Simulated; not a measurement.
# NdS, r2SCAN +U with spin-orbit coupling: a self-consistent calculation at fixed positions

Program: an electronic-structure code (development build), plane waves with its own PAW datasets. The cell is a known structure type with other elements put in, then strained and with its atoms displaced. It was generated, and needn't be a real material.

## Input

Lengths are in Å, energies in eV and positions fractional. Keys for the starting density, mixing and convergence are left out.

```yaml
crystal:
  lattice:
    - [4.0e-05, 2.93798, 2.95383]
    - [2.954703, -0.001119, 2.954989]
    - [2.955971, 2.940407, -0.002387]
  atoms:
    - { symbol: Nd, position: [0.489048, 0.493097, 0.576587] }
    - { symbol: S, position: [0.956156, 0.063693, 0.946488] }
kpoints:
  mp_grid: { grid: [5, 5, 5], shift: [0.5, 0.0, 0.5] }
magnetization:
  noncollinear: true
  spin_orbit: true
scf:
  occupations: { method: fermi_dirac }
hamiltonian:
  pseudopotentials: { kind: paw_fr }
  xc: r2scan
  hubbard:
    projectors: all-electron-ortho-atomic
    sites: [{ species: Nd, l: f, u_eff: 3.33 }]
basis:
  ecutwfc: 500
```

## Result

- Free energy: -8234.9756 eV per cell, -4117.4878 eV per atom (its zero depends on the PAW datasets)
- Energy extrapolated to zero smearing: -8234.9495 eV per cell
- Valence electrons: 20
- k-points at the start of the run: 63
- Spin: spinor wavefunctions, with every site's spin moment under 0.01 μB

Electrons near each atom are the smooth valence density's integral over a sphere (radii in Å: Nd 1.40, S 1.32). The spheres may overlap, only waves up to 11 Å⁻¹ are summed, and the values aren't ionic charges.

| Atom | Electrons |
|---|---|
| Nd 1 | 11.67 |
| S 2 | 5.52 |

Eigenvalues of the Hubbard occupation matrices (spin and orbital together):

- Nd 1 4f: 0.00 0.00 0.01 0.01 0.01 0.01 0.01 0.01 0.01 0.01 0.83 0.83 0.96 0.96

Long-wave Fourier components of the smooth valence density, as its integral over the cell times exp(-iG·r), in electrons:

| h k l | d, Å | Re | Im |
|---|---|---|---|
| 0 0 1 | 3.409 | -3.71 | 4.66 |
| 0 1 0 | 3.407 | -4.64 | -1.63 |
| 1 1 1 | 3.405 | -3.94 | 3.47 |
| 1 0 0 | 3.405 | -4.48 | 0.39 |
| 1 1 0 | 2.956 | 9.12 | 0.40 |
| 0 1 1 | 2.955 | 8.55 | -2.92 |
| 1 0 1 | 2.940 | 8.04 | -1.07 |
| 1 0 -1 | 2.090 | 4.08 | 1.83 |
| 1 2 1 | 2.089 | 4.41 | -1.35 |
| 0 1 -1 | 2.086 | 3.79 | 1.14 |
| 1 1 2 | 2.085 | 3.17 | -2.17 |
| 1 -1 0 | 2.084 | 4.29 | 0.68 |
| 2 1 1 | 2.083 | 4.22 | -0.61 |
| 1 1 -1 | 1.782 | -1.70 | -1.53 |

A later search on this cell and these settings reached a state 1793 meV per atom lower, so the state above isn't the ground state. An open f shell has many self-consistent states, and a run often ends in a higher one.
